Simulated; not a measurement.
# Ca6Au6, a composed functional: a self-consistent calculation at fixed positions

Program: an electronic-structure code (development build), plane waves with its own PAW datasets. The cell is a slab in vacuum. It was generated, and needn't be a real material.

## Input

Lengths are in Å, energies in eV and positions fractional. Keys for the starting density, mixing and convergence are left out.

```yaml
crystal:
  lattice:
    - [4.112225, 0.0, 0.0]
    - [2.057805, 3.563184, 0.0]
    - [0.0, 0.0, 29.680074]
  atoms:
    - { symbol: Ca, position: [0.053556, 0.090171, 0.031094] }
    - { symbol: Ca, position: [0.409634, 0.424676, 0.14446] }
    - { symbol: Ca, position: [0.680107, 0.768231, 0.254592] }
    - { symbol: Ca, position: [0.087597, 0.070096, 0.371639] }
    - { symbol: Ca, position: [0.445245, 0.374793, 0.481403] }
    - { symbol: Ca, position: [0.716652, 0.758613, 0.597489] }
    - { symbol: Au, position: [0.75386, 0.763561, 0.088571] }
    - { symbol: Au, position: [0.057476, 0.071799, 0.200832] }
    - { symbol: Au, position: [0.440241, 0.425586, 0.310626] }
    - { symbol: Au, position: [0.628045, 0.798984, 0.420773] }
    - { symbol: Au, position: [0.978742, 0.106263, 0.536682] }
    - { symbol: Au, position: [0.347757, 0.452522, 0.653743] }
kpoints:
  mp_grid: { grid: [5, 5, 1], shift: [0.0, 0.0, 0.0] }
magnetization:
  spin_polarized: false
scf:
  occupations: { method: fermi_dirac, width: 0.0146 }
  lower_state_search: "off"
hamiltonian:
  pseudopotentials: { kind: paw }
  xc: { exchange: pbe, correlation: lda }
basis:
  ecutwfc: 420
```

## Result

- Free energy: -90490.1342 eV per cell, -7540.8445 eV per atom (its zero depends on the PAW datasets)
- Energy extrapolated to zero smearing: -90490.1305 eV per cell
- Valence electrons: 174
- k-points at the start of the run: 13
- Spin: not polarised

Electrons near each atom are the smooth valence density's integral over a sphere (radii in Å: Ca 1.40, Au 1.40). The spheres may overlap, only waves up to 11 Å⁻¹ are summed, and the values aren't ionic charges.

| Atom | Electrons |
|---|---|
| Ca 1 | 8.43 |
| Ca 2 | 8.57 |
| Ca 3 | 8.62 |
| Ca 4 | 8.71 |
| Ca 5 | 8.65 |
| Ca 6 | 8.52 |
| Au 7 | 17.96 |
| Au 8 | 17.98 |
| Au 9 | 17.95 |
| Au 10 | 18.03 |
| Au 11 | 17.98 |
| Au 12 | 17.82 |

Long-wave Fourier components of the smooth valence density, as its integral over the cell times exp(-iG·r), in electrons:

| h k l | d, Å | Re | Im |
|---|---|---|---|
| 0 0 1 | 29.680 | -40.3 | -56.9 |
| 0 0 2 | 14.840 | 8.96 | -34.4 |
| 0 0 3 | 9.893 | 3.14 | -1.89 |
| 0 0 4 | 7.420 | -14.3 | -6.76 |
| 0 0 5 | 5.936 | -1.77 | -16.7 |
| 0 0 6 | 4.947 | 1.21 | -4.72 |
| 0 0 7 | 4.240 | -12.7 | 7.36 |
| 0 0 8 | 3.710 | -17.5 | -17.5 |
| 0 1 0 | 3.563 | 4.95 | 1.20 |
| 1 1 0 | 3.562 | 9.56 | -0.21 |
| 1 0 0 | 3.561 | -7.50 | 5.29 |
| 0 1 1 | 3.538 | 8.79 | -5.02 |
| 0 1 -1 | 3.538 | 0.11 | 18.6 |
| 1 1 1 | 3.537 | -21.1 | -5.46 |

This state isn't known to be the ground state.
